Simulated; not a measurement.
# Mn2O12Mo2Sr4, PBE +U: a self-consistent calculation at fixed positions

Program: an electronic-structure code (development build), plane waves with its own PAW datasets. The cell is a known structure type with other elements put in, at an estimated volume. It was generated, and needn't be a real material.

## Input

Lengths are in Å, energies in eV and positions fractional. Keys for the starting density, mixing and convergence are left out.

```yaml
crystal:
  lattice:
    - [4.0380874, 4.0380874, 8.0761748]
    - [8.0761748, 4.0380874, 4.0380874]
    - [4.0380874, 8.0761748, 4.0380874]
  atoms:
    - { symbol: Mn, position: [0.0, 0.0, 0.0], spin: 4.5 }
    - { symbol: Mn, position: [0.5, 0.5, 0.5], spin: -4.5 }
    - { symbol: O, position: [0.36785, 0.89645, 0.36785], spin: 0.0 }
    - { symbol: O, position: [0.86785, 0.39645, 0.86785], spin: 0.0 }
    - { symbol: O, position: [0.36785, 0.36785, 0.89645], spin: 0.0 }
    - { symbol: O, position: [0.86785, 0.86785, 0.39645], spin: 0.0 }
    - { symbol: O, position: [0.13215, 0.60355, 0.13215], spin: 0.0 }
    - { symbol: O, position: [0.63215, 0.10355, 0.63215], spin: 0.0 }
    - { symbol: O, position: [0.13215, 0.13215, 0.60355], spin: 0.0 }
    - { symbol: O, position: [0.63215, 0.63215, 0.10355], spin: 0.0 }
    - { symbol: O, position: [0.39645, 0.86785, 0.86785], spin: 0.0 }
    - { symbol: O, position: [0.89645, 0.36785, 0.36785], spin: 0.0 }
    - { symbol: O, position: [0.10355, 0.63215, 0.63215], spin: 0.0 }
    - { symbol: O, position: [0.60355, 0.13215, 0.13215], spin: 0.0 }
    - { symbol: Mo, position: [0.25, 0.25, 0.25], spin: 2.0 }
    - { symbol: Mo, position: [0.75, 0.75, 0.75], spin: -2.0 }
    - { symbol: Sr, position: [0.125, 0.125, 0.125], spin: 0.0 }
    - { symbol: Sr, position: [0.625, 0.625, 0.625], spin: 0.0 }
    - { symbol: Sr, position: [0.375, 0.375, 0.375], spin: 0.0 }
    - { symbol: Sr, position: [0.875, 0.875, 0.875], spin: 0.0 }
kpoints:
  mp_grid: { grid: [4, 4, 4], shift: [0.5, 0.5, 0.5] }
magnetization:
  spin_polarized: true
scf:
  occupations: { method: fermi_dirac, width: 0.0105 }
hamiltonian:
  pseudopotentials: { kind: paw }
  xc: pbe
  hubbard:
    projectors: all-electron-ortho-atomic
    sites: [{ species: Mn, l: d, u_eff: 4.33 }]
basis:
  ecutwfc: 420
```

## Result

- Free energy: -38710.8985 eV per cell, -1935.5449 eV per atom (its zero depends on the PAW datasets)
- Energy extrapolated to zero smearing: -38710.8985 eV per cell
- Valence electrons: 170
- k-points at the start of the run: 10
- Spin: collinear
- Total spin moment of the cell: about 0.0 μB

Electrons near each atom are the smooth valence density's integral over a sphere (radii in Å: Mn 1.40, O 0.95, Mo 1.40, Sr 1.40). The spheres may overlap, only waves up to 11 Å⁻¹ are summed, and the values aren't ionic charges. The spin moments are the program's own, from other spheres that don't overlap.

| Atom | Electrons | Spin moment, μB |
|---|---|---|
| Mn 1 | 14.32 | 4.15 |
| Mn 2 | 14.32 | -4.15 |
| O 3 | 5.74 | -0.01 |
| O 4 | 5.74 | 0.01 |
| O 5 | 5.74 | -0.01 |
| O 6 | 5.74 | 0.01 |
| O 7 | 5.74 | 0.01 |
| O 8 | 5.74 | -0.01 |
| O 9 | 5.74 | 0.01 |
| O 10 | 5.74 | -0.01 |
| O 11 | 5.74 | 0.01 |
| O 12 | 5.74 | -0.01 |
| O 13 | 5.74 | -0.01 |
| O 14 | 5.74 | 0.01 |
| Mo 15 | 13.96 | 0.00 |
| Mo 16 | 13.96 | 0.00 |
| Sr 17 | 7.98 | 0.00 |
| Sr 18 | 7.98 | 0.00 |
| Sr 19 | 7.98 | 0.00 |
| Sr 20 | 7.98 | 0.00 |

Long-wave Fourier components of the smooth valence density, as the integral over the cell of the density times exp(-iG·r), in electrons:

| h k l | d, Å | Re | Im |
|---|---|---|---|
| 1 0 1 | 4.663 | -1.59 | 0.00 |
| 2 2 2 | 4.663 | -1.59 | 0.00 |
| 0 1 1 | 4.663 | -1.59 | 0.00 |
| 1 1 0 | 4.663 | -1.59 | 0.00 |
| 1 1 2 | 4.038 | 39.4 | 0.00 |
| 1 2 1 | 4.038 | 39.4 | 0.00 |
| 2 1 1 | 4.038 | 39.4 | 0.00 |
| 0 1 -1 | 2.855 | 34.7 | 0.00 |
| 1 0 -1 | 2.855 | 34.7 | 0.00 |
| 1 -1 0 | 2.855 | 34.7 | 0.00 |
| 2 3 3 | 2.855 | 34.7 | 0.00 |
| 3 2 3 | 2.855 | 34.7 | 0.00 |
| 3 3 2 | 2.855 | 34.7 | 0.00 |
| 0 0 2 | 2.435 | 7.68 | 0.00 |

This state isn't known to be the ground state.
